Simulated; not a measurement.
# Ga2H2Sn2Ba2, a composed functional: a self-consistent calculation at fixed positions

Program: an electronic-structure code (development build), plane waves with its own PAW datasets. The cell is strained, with displaced atoms. It was generated, and needn't be a real material.

## Input

Lengths are in Å, energies in eV and positions fractional. Keys for the starting density, mixing and convergence are left out.

```yaml
crystal:
  lattice:
    - [4.589597, -0.066083, -5.326306]
    - [-2.323054, 3.923743, 0.024519]
    - [4.6863, 0.056662, 5.40814]
  atoms:
    - { symbol: Ga, position: [0.042333, 0.34608, 0.613531] }
    - { symbol: Ga, position: [0.551562, 0.3202, 0.122384] }
    - { symbol: H, position: [0.36447, 0.353151, 0.273129] }
    - { symbol: H, position: [0.882997, 0.319545, 0.789829] }
    - { symbol: Sn, position: [0.407183, 0.62551, 0.858043] }
    - { symbol: Sn, position: [0.95156, 0.713168, 0.404044] }
    - { symbol: Ba, position: [0.983782, 0.950487, 0.007558] }
    - { symbol: Ba, position: [0.488957, 0.01011, 0.520156] }
kpoints:
  mp_grid: { grid: [3, 5, 3], shift: [0.0, 0.5, 0.5] }
magnetization:
  spin_polarized: false
scf:
  occupations: { method: gaussian, width: 0.0106 }
  lower_state_search: "off"
hamiltonian:
  pseudopotentials: { kind: paw }
  xc: { exchange: rpw86, correlation: lda }
basis:
  ecutwfc: 420
```

## Result

- Free energy: -32132.8662 eV per cell, -4016.6083 eV per atom (its zero depends on the PAW datasets)
- Energy extrapolated to zero smearing: -32132.8662 eV per cell
- Valence electrons: 76
- k-points at the start of the run: 23
- Spin: not polarised

Electrons near each atom are the smooth valence density's integral over a sphere (radii in Å: Ga 1.40, H 0.66, Sn 1.40, Ba 1.40). The spheres may overlap, only waves up to 11 Å⁻¹ are summed, and the values aren't ionic charges.

| Atom | Electrons |
|---|---|
| Ga 1 | 12.23 |
| Ga 2 | 11.98 |
| H 3 | 0.69 |
| H 4 | 0.71 |
| Sn 5 | 12.47 |
| Sn 6 | 12.45 |
| Ba 7 | 7.37 |
| Ba 8 | 7.39 |

Long-wave Fourier components of the smooth valence density, as its integral over the cell times exp(-iG·r), in electrons:

| h k l | d, Å | Re | Im |
|---|---|---|---|
| 0 0 1 | 6.485 | -2.67 | 2.70 |
| 1 0 0 | 6.320 | 1.67 | -2.25 |
| 1 0 -1 | 5.365 | -27.7 | -1.54 |
| 1 -1 0 | 4.213 | 0.53 | -2.27 |
| 0 1 -1 | 4.179 | -0.81 | 2.45 |
| 1 -1 1 | 3.996 | -13.6 | -5.07 |
| 1 0 1 | 3.987 | -8.60 | 1.17 |
| 0 1 0 | 3.921 | -10.8 | -1.18 |
| 1 0 -2 | 3.297 | 2.93 | 0.59 |
| 0 0 2 | 3.243 | 9.09 | -2.81 |
| 2 0 -1 | 3.231 | -0.20 | 1.53 |
| 0 1 -2 | 3.210 | 37.5 | 2.54 |
| 1 -1 -1 | 3.201 | 35.2 | 2.74 |
| 2 -1 0 | 3.199 | 13.8 | 2.00 |

This state isn't known to be the ground state.
